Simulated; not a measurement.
# SmPd2Ga2, PBE: a self-consistent calculation at fixed positions

Program: an electronic-structure code (development build), plane waves with its own PAW datasets. The cell is strained, with displaced atoms. It was generated, and needn't be a real material.

## Input

Lengths are in Å, energies in eV and positions fractional. Keys for the starting density, mixing and convergence are left out.

```yaml
crystal:
  lattice:
    - [-0.000734, 4.21723, 0.088612]
    - [4.326294, -0.000734, 0.03853]
    - [2.115205, 1.998833, -5.169401]
  atoms:
    - { symbol: Sm, position: [0.997021, 0.004905, 0.979906] }
    - { symbol: Pd, position: [0.764457, 0.269675, 0.481771] }
    - { symbol: Pd, position: [0.277915, 0.758476, 0.518193] }
    - { symbol: Ga, position: [0.371319, 0.353742, 0.235954] }
    - { symbol: Ga, position: [0.606152, 0.569107, 0.762341] }
kpoints:
  mp_grid: { grid: [5, 5, 4], shift: [0.5, 0.5, 0.0] }
magnetization:
  spin_polarized: false
scf:
  occupations: { method: fermi_dirac }
  lower_state_search: "off"
hamiltonian:
  pseudopotentials: { kind: paw }
  xc: pbe
basis:
  ecutwfc: 420
```

## Result

- Free energy: -29754.9538 eV per cell, -5950.9908 eV per atom (its zero depends on the PAW datasets)
- Energy extrapolated to zero smearing: -29754.5105 eV per cell
- Valence electrons: 78
- k-points at the start of the run: 51
- Spin: not polarised

Electrons near each atom are the smooth valence density's integral over a sphere (radii in Å: Sm 1.40, Pd 1.40, Ga 1.40). The spheres may overlap, only waves up to 11 Å⁻¹ are summed, and the values aren't ionic charges.

| Atom | Electrons |
|---|---|
| Sm 1 | 13.62 |
| Pd 2 | 17.39 |
| Pd 3 | 17.41 |
| Ga 4 | 12.34 |
| Ga 5 | 12.49 |

Long-wave Fourier components of the smooth valence density, as its integral over the cell times exp(-iG·r), in electrons:

| h k l | d, Å | Re | Im |
|---|---|---|---|
| 0 0 1 | 5.229 | -16.4 | 1.60 |
| 0 1 0 | 4.023 | -5.85 | -4.17 |
| 0 1 1 | 3.972 | -5.26 | -2.30 |
| 1 0 0 | 3.967 | -5.62 | -0.72 |
| 1 0 1 | 3.853 | -0.15 | -0.17 |
| 1 -1 0 | 3.020 | 3.24 | -1.64 |
| 1 1 1 | 3.017 | 3.20 | 11.8 |
| 1 0 -1 | 2.743 | 16.7 | 0.06 |
| 0 1 -1 | 2.739 | 20.3 | 0.72 |
| 0 1 2 | 2.691 | 22.5 | 4.17 |
| 1 1 0 | 2.663 | 30.6 | -3.91 |
| 1 -1 -1 | 2.635 | 28.6 | -1.56 |
| 1 0 2 | 2.632 | 12.1 | 3.64 |
| 0 0 2 | 2.614 | 10.7 | 1.68 |

This state isn't known to be the ground state.
